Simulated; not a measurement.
# Nb3Si6, PBE: a self-consistent calculation at fixed positions

Program: an electronic-structure code (development build), plane waves with its own PAW datasets. The cell is a crystal's, with a point defect. It was generated, and needn't be a real material.

## Input

Lengths are in Å, energies in eV and positions fractional. Keys for the starting density, mixing and convergence are left out.

```yaml
crystal:
  lattice:
    - [4.87986, -0.090407, -0.039209]
    - [-2.518225, 4.257104, 0.032118]
    - [-0.053635, 0.019766, 6.648118]
  atoms:
    - { symbol: Nb, position: [0.512841, 0.01781, 0.499021] }
    - { symbol: Nb, position: [0.512433, 0.489001, 0.82515] }
    - { symbol: Si, position: [0.016378, 0.532253, 0.163084] }
    - { symbol: Si, position: [0.169247, 0.301355, 0.506118] }
    - { symbol: Si, position: [0.842239, 0.160022, 0.845179] }
    - { symbol: Nb, position: [0.695055, 0.819914, 0.148542] }
    - { symbol: Si, position: [0.840035, 0.680858, 0.501227] }
    - { symbol: Si, position: [0.130226, 0.827133, 0.830677] }
    - { symbol: Si, position: [0.299453, 0.164505, 0.17242] }
kpoints:
  mp_grid: { grid: [4, 4, 3], shift: [0.5, 0.5, 0.5] }
magnetization:
  spin_polarized: false
scf:
  occupations: { method: fermi_dirac }
  lower_state_search: "off"
hamiltonian:
  pseudopotentials: { kind: paw }
  xc: pbe
basis:
  ecutwfc: 420
```

## Result

- Free energy: -17471.6324 eV per cell, -1941.2925 eV per atom (its zero depends on the PAW datasets)
- Energy extrapolated to zero smearing: -17471.5568 eV per cell
- Valence electrons: 63
- k-points at the start of the run: 24
- Spin: not polarised

Electrons near each atom are the smooth valence density's integral over a sphere (radii in Å: Nb 1.40, Si 1.40). The spheres may overlap, only waves up to 11 Å⁻¹ are summed, and the values aren't ionic charges.

| Atom | Electrons |
|---|---|
| Nb 1 | 11.47 |
| Nb 2 | 11.69 |
| Si 3 | 3.41 |
| Si 4 | 3.53 |
| Si 5 | 3.62 |
| Nb 6 | 11.73 |
| Si 7 | 3.64 |
| Si 8 | 3.55 |
| Si 9 | 3.64 |

Long-wave Fourier components of the smooth valence density, as its integral over the cell times exp(-iG·r), in electrons:

| h k l | d, Å | Re | Im |
|---|---|---|---|
| 0 0 1 | 6.647 | 0.67 | 0.97 |
| 1 -1 0 | 4.290 | 6.88 | 2.75 |
| 0 1 0 | 4.210 | 3.46 | 5.25 |
| 1 0 0 | 4.154 | -15.1 | 8.06 |
| 1 -1 -1 | 3.632 | 7.84 | 0.78 |
| 1 -1 1 | 3.577 | 16.8 | 4.76 |
| 0 1 1 | 3.565 | -2.65 | -3.60 |
| 0 1 -1 | 3.548 | -13.4 | 12.6 |
| 1 0 -1 | 3.540 | -1.26 | 7.73 |
| 1 0 1 | 3.506 | 6.64 | -0.52 |
| 0 0 2 | 3.324 | 1.00 | -1.16 |
| 1 -1 -2 | 2.649 | -13.4 | -0.82 |
| 0 1 2 | 2.616 | 12.6 | -7.71 |
| 1 0 -2 | 2.609 | -5.72 | 1.67 |

This state isn't known to be the ground state.
